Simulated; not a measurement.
# FeI2, PBE: a self-consistent calculation at fixed positions

Program: an electronic-structure code (development build), plane waves with its own PAW datasets. The cell is a slab in vacuum. It was generated, and needn't be a real material.

## Input

Lengths are in Å, energies in eV and positions fractional. Keys for the starting density, mixing and convergence are left out.

```yaml
crystal:
  lattice:
    - [3.973104, 0.0, 0.0]
    - [0.122686, 6.684592, 0.0]
    - [0.0, 0.0, 19.28515582]
  atoms:
    - { symbol: Fe, position: [0.244869, 0.999433, 0.49988433], spin: 4.0 }
    - { symbol: I, position: [0.760257, 0.242938, 0.5592465] }
    - { symbol: I, position: [0.777874, 0.74949, 0.4407535] }
kpoints:
  mp_grid: { grid: [5, 3, 1], shift: [0.5, 0.0, 0.0] }
magnetization:
  spin_polarized: true
scf:
  occupations: { method: cold, width: 0.0322 }
hamiltonian:
  pseudopotentials: { kind: paw }
  xc: pbe
efield:
  axis: 3
  dipole_correction: true
basis:
  ecutwfc: 420
```

## Result

- Free energy: -19505.9469 eV per cell, -6501.9823 eV per atom (its zero depends on the PAW datasets)
- Energy extrapolated to zero smearing: -19505.9469 eV per cell
- Valence electrons: 50
- k-points at the start of the run: 8
- Spin: collinear
- Total spin moment of the cell: about 4.0 μB

Electrons near each atom are the smooth valence density's integral over a sphere (radii in Å: Fe 1.40, I 1.40). The spheres may overlap, only waves up to 11 Å⁻¹ are summed, and the values aren't ionic charges. The spin moments are the program's own, from other spheres that don't overlap.

| Atom | Electrons | Spin moment, μB |
|---|---|---|
| Fe 1 | 14.86 | 3.46 |
| I 2 | 15.07 | 0.12 |
| I 3 | 15.07 | 0.13 |

Long-wave Fourier components of the smooth valence density, as its integral over the cell times exp(-iG·r), in electrons:

| h k l | d, Å | Re | Im |
|---|---|---|---|
| 0 0 1 | 19.285 | -47.0 | -0.01 |
| 0 0 2 | 9.643 | 38.8 | 0.02 |
| 0 1 0 | 6.685 | 15.3 | 0.07 |
| 0 0 3 | 6.428 | -27.6 | -0.03 |
| 0 1 1 | 6.316 | -4.24 | 0.17 |
| 0 1 -1 | 6.316 | -25.9 | -0.32 |
| 0 1 2 | 5.494 | -4.84 | -0.38 |
| 0 1 -2 | 5.494 | 33.8 | 0.50 |
| 0 0 4 | 4.821 | 15.9 | 0.04 |
| 0 1 3 | 4.633 | 10.3 | 0.49 |
| 0 1 -3 | 4.633 | -37.6 | -0.60 |
| 1 0 0 | 3.972 | 3.40 | 11.8 |
| 0 1 4 | 3.910 | -11.6 | -0.50 |
| 0 1 -4 | 3.910 | 37.1 | 0.59 |

This state isn't known to be the ground state.
